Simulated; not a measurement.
# N2Co2Be6, PBE: a self-consistent calculation at fixed positions

Program: an electronic-structure code (development build), plane waves with its own PAW datasets. The cell is a known structure type with other elements put in, at an estimated volume. It was generated, and needn't be a real material.

## Input

Lengths are in Å, energies in eV and positions fractional. Keys for the starting density, mixing and convergence are left out.

```yaml
crystal:
  lattice:
    - [0.0, 4.730333, 0.0]
    - [4.730333, 0.0, 0.0]
    - [2.365166, 2.365166, -3.559222]
  atoms:
    - { symbol: "N", position: [0.0, 0.0, 0.0] }
    - { symbol: "N", position: [0.5, 0.5, 0.0] }
    - { symbol: Co, position: [0.75, 0.25, 0.5] }
    - { symbol: Co, position: [0.25, 0.75, 0.5] }
    - { symbol: Be, position: [0.685, 0.185, 0.0] }
    - { symbol: Be, position: [0.185, 0.315, 0.0] }
    - { symbol: Be, position: [0.315, 0.815, 0.0] }
    - { symbol: Be, position: [0.815, 0.685, 0.0] }
    - { symbol: Be, position: [0.25, 0.25, 0.5] }
    - { symbol: Be, position: [0.75, 0.75, 0.5] }
kpoints:
  mp_grid: { grid: [5, 5, 5], shift: [0.0, 0.0, 0.0] }
magnetization:
  spin_polarized: false
scf:
  occupations: { method: gaussian, width: 0.0587 }
  lower_state_search: "off"
hamiltonian:
  pseudopotentials: { kind: paw }
  xc: pbe
basis:
  ecutwfc: 420
```

## Result

- Free energy: -11576.3393 eV per cell, -1157.6339 eV per atom (its zero depends on the PAW datasets)
- Energy extrapolated to zero smearing: -11576.3366 eV per cell
- Valence electrons: 56
- k-points at the start of the run: 18
- Spin: not polarised

Electrons near each atom are the smooth valence density's integral over a sphere (radii in Å: N 1.02, Co 1.39, Be 1.31). The spheres may overlap, only waves up to 11 Å⁻¹ are summed, and the values aren't ionic charges.

| Atom | Electrons |
|---|---|
| N 1 | 5.16 |
| N 2 | 5.16 |
| Co 3 | 17.05 |
| Co 4 | 17.05 |
| Be 5 | 3.09 |
| Be 6 | 3.09 |
| Be 7 | 3.09 |
| Be 8 | 3.09 |
| Be 9 | 2.79 |
| Be 10 | 2.79 |

Long-wave Fourier components of the smooth valence density, as its integral over the cell times exp(-iG·r), in electrons:

| h k l | d, Å | Re | Im |
|---|---|---|---|
| 0 0 1 | 3.559 | -18.1 | 0.00 |
| 1 1 1 | 3.345 | -18.4 | 0.00 |
| 1 -1 0 | 3.345 | -18.4 | 0.00 |
| 1 1 0 | 2.437 | 27.2 | 0.00 |
| 1 1 2 | 2.437 | 27.2 | 0.00 |
| 1 -1 1 | 2.437 | 27.2 | 0.00 |
| 1 -1 -1 | 2.437 | 27.2 | 0.00 |
| 0 2 1 | 2.365 | 27.2 | 0.00 |
| 2 0 1 | 2.365 | 27.2 | 0.00 |
| 1 2 1 | 2.028 | 0.33 | 0.00 |
| 2 1 1 | 2.028 | -0.33 | 0.00 |
| 1 2 2 | 2.028 | 0.33 | 0.00 |
| 1 -2 0 | 2.028 | -0.33 | 0.00 |
| 1 -2 -1 | 2.028 | -0.33 | 0.00 |

This state isn't known to be the ground state.
